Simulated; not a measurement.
# Bi8Ti4, PBEsol: a self-consistent calculation at fixed positions

Program: an electronic-structure code (development build), plane waves with its own PAW datasets. The cell is strained, with displaced atoms. It was generated, and needn't be a real material.

## Input

Lengths are in Å, energies in eV and positions fractional. Keys for the starting density, mixing and convergence are left out.

```yaml
crystal:
  lattice:
    - [-5.951764, 0.005108, 0.021187]
    - [2.940075, -0.157504, 10.100152]
    - [2.971312, 5.116908, -0.092613]
  atoms:
    - { symbol: Bi, position: [0.04692, 0.087522, 0.224439] }
    - { symbol: Bi, position: [0.219754, 0.402074, 0.267067] }
    - { symbol: Bi, position: [0.940299, 0.919288, 0.772774] }
    - { symbol: Bi, position: [0.812132, 0.596743, 0.736198] }
    - { symbol: Bi, position: [0.438939, 0.259028, 0.903247] }
    - { symbol: Bi, position: [0.770975, 0.258281, 0.567034] }
    - { symbol: Bi, position: [0.538227, 0.751842, 0.064617] }
    - { symbol: Bi, position: [0.250128, 0.757087, 0.413627] }
    - { symbol: Ti, position: [0.528847, 0.981315, 0.260733] }
    - { symbol: Ti, position: [0.754378, 0.501935, 0.243515] }
    - { symbol: Ti, position: [0.538882, 0.013259, 0.756397] }
    - { symbol: Ti, position: [0.242743, 0.498757, 0.730973] }
kpoints:
  mp_grid: { grid: [4, 2, 4], shift: [0.5, 0.0, 0.0] }
magnetization:
  spin_polarized: false
scf:
  occupations: { method: cold, width: 0.0822 }
  lower_state_search: "off"
hamiltonian:
  pseudopotentials: { kind: paw }
  xc: pbesol
basis:
  ecutwfc: 420
```

## Result

- Free energy: -107832.9249 eV per cell, -8986.0771 eV per atom (its zero depends on the PAW datasets)
- Energy extrapolated to zero smearing: -107832.9251 eV per cell
- Valence electrons: 168
- k-points at the start of the run: 16
- Spin: not polarised

Electrons near each atom are the smooth valence density's integral over a sphere (radii in Å: Bi 1.40, Ti 1.40). The spheres may overlap, only waves up to 11 Å⁻¹ are summed, and the values aren't ionic charges.

| Atom | Electrons |
|---|---|
| Bi 1 | 12.88 |
| Bi 2 | 12.84 |
| Bi 3 | 12.91 |
| Bi 4 | 12.84 |
| Bi 5 | 12.85 |
| Bi 6 | 12.86 |
| Bi 7 | 12.88 |
| Bi 8 | 12.87 |
| Ti 9 | 10.79 |
| Ti 10 | 10.73 |
| Ti 11 | 10.80 |
| Ti 12 | 10.76 |

Long-wave Fourier components of the smooth valence density, as the integral over the cell of the density times exp(-iG·r), in electrons:

| h k l | d, Å | Re | Im |
|---|---|---|---|
| 0 1 0 | 10.107 | 0.39 | -0.14 |
| 0 0 1 | 5.118 | -0.12 | 0.82 |
| 0 2 0 | 5.053 | 11.8 | 4.02 |
| 1 0 -1 | 5.008 | 0.18 | -0.87 |
| 1 -1 0 | 5.001 | -5.06 | 6.33 |
| 1 0 0 | 4.979 | -10.3 | 2.73 |
| 1 -1 -1 | 4.956 | 12.0 | -0.79 |
| 0 1 -1 | 4.625 | 5.58 | 2.19 |
| 0 1 1 | 4.509 | 4.09 | 0.97 |
| 1 1 -1 | 4.131 | 12.7 | 2.51 |
| 1 -2 0 | 4.110 | 0.12 | 10.1 |
| 1 1 0 | 4.072 | -6.32 | 2.71 |
| 1 -2 -1 | 4.045 | -5.95 | 0.63 |
| 0 2 -1 | 3.654 | -3.85 | -1.46 |

This state isn't known to be the ground state.
